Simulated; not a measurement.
# Sn4Ir4Yb3, r2SCAN: a self-consistent calculation at fixed positions

Program: an electronic-structure code (development build), plane waves with its own PAW datasets. The cell is a known structure type with other elements put in, at an estimated volume. It was generated, and needn't be a real material.

## Input

Lengths are in Å, energies in eV and positions fractional. Keys for the starting density, mixing and convergence are left out.

```yaml
crystal:
  lattice:
    - [0.0, 0.0, 4.367311]
    - [0.0, -6.780363, 0.0]
    - [7.192788, 3.390181, -2.183656]
  atoms:
    - { symbol: Sn, position: [0.5, 0.799, 0.0] }
    - { symbol: Sn, position: [0.5, 0.201, 0.0] }
    - { symbol: Ir, position: [0.327, 0.141, 0.654] }
    - { symbol: Ir, position: [0.673, 0.859, 0.346] }
    - { symbol: Ir, position: [0.327, 0.513, 0.654] }
    - { symbol: Ir, position: [0.673, 0.487, 0.346] }
    - { symbol: Yb, position: [0.0, 0.5, 0.0] }
    - { symbol: Yb, position: [0.129, 0.129, 0.258] }
    - { symbol: Yb, position: [0.871, 0.871, 0.742] }
    - { symbol: Sn, position: [0.215, 0.715, 0.43] }
    - { symbol: Sn, position: [0.785, 0.285, 0.57] }
kpoints:
  mp_grid: { grid: [4, 3, 3], shift: [0.0, 0.0, 0.5] }
magnetization:
  spin_polarized: false
scf:
  occupations: { method: fermi_dirac, width: 0.013 }
  lower_state_search: standard
hamiltonian:
  pseudopotentials: { kind: paw }
  xc: r2scan
basis:
  ecutwfc: 500
```

## Result

- Free energy: -113371.3000 eV per cell, -10306.4818 eV per atom (its zero depends on the PAW datasets)
- Energy extrapolated to zero smearing: -113371.2958 eV per cell
- Valence electrons: 196
- k-points at the start of the run: 14
- Spin: not polarised

Electrons near each atom are the smooth valence density's integral over a sphere (radii in Å: Sn 1.40, Ir 1.40, Yb 1.40). The spheres may overlap, only waves up to 11 Å⁻¹ are summed, and the values aren't ionic charges.

| Atom | Electrons |
|---|---|
| Sn 1 | 12.64 |
| Sn 2 | 12.64 |
| Ir 3 | 16.25 |
| Ir 4 | 16.25 |
| Ir 5 | 16.25 |
| Ir 6 | 16.25 |
| Yb 7 | 22.12 |
| Yb 8 | 22.12 |
| Yb 9 | 22.12 |
| Sn 10 | 12.75 |
| Sn 11 | 12.75 |

Long-wave Fourier components of the smooth valence density, as its integral over the cell times exp(-iG·r), in electrons:

| h k l | d, Å | Re | Im |
|---|---|---|---|
| 0 0 1 | 7.193 | -12.7 | 0.00 |
| 0 1 0 | 6.133 | -0.60 | 0.00 |
| 0 1 -1 | 6.133 | -0.60 | 0.00 |
| 1 0 0 | 4.179 | 5.75 | 0.00 |
| 1 0 -1 | 4.179 | 5.75 | 0.00 |
| 0 1 -2 | 3.915 | -9.93 | 0.00 |
| 0 1 1 | 3.915 | -9.93 | 0.00 |
| 1 -1 0 | 3.672 | 12.0 | 0.00 |
| 1 1 -1 | 3.672 | 12.0 | 0.00 |
| 0 0 2 | 3.596 | -3.88 | 0.00 |
| 0 2 -1 | 3.390 | 24.9 | 0.00 |
| 1 1 0 | 3.270 | -18.1 | 0.00 |
| 1 1 -2 | 3.270 | -18.1 | 0.00 |
| 1 -1 1 | 3.270 | -18.1 | 0.00 |

This state isn't known to be the ground state.
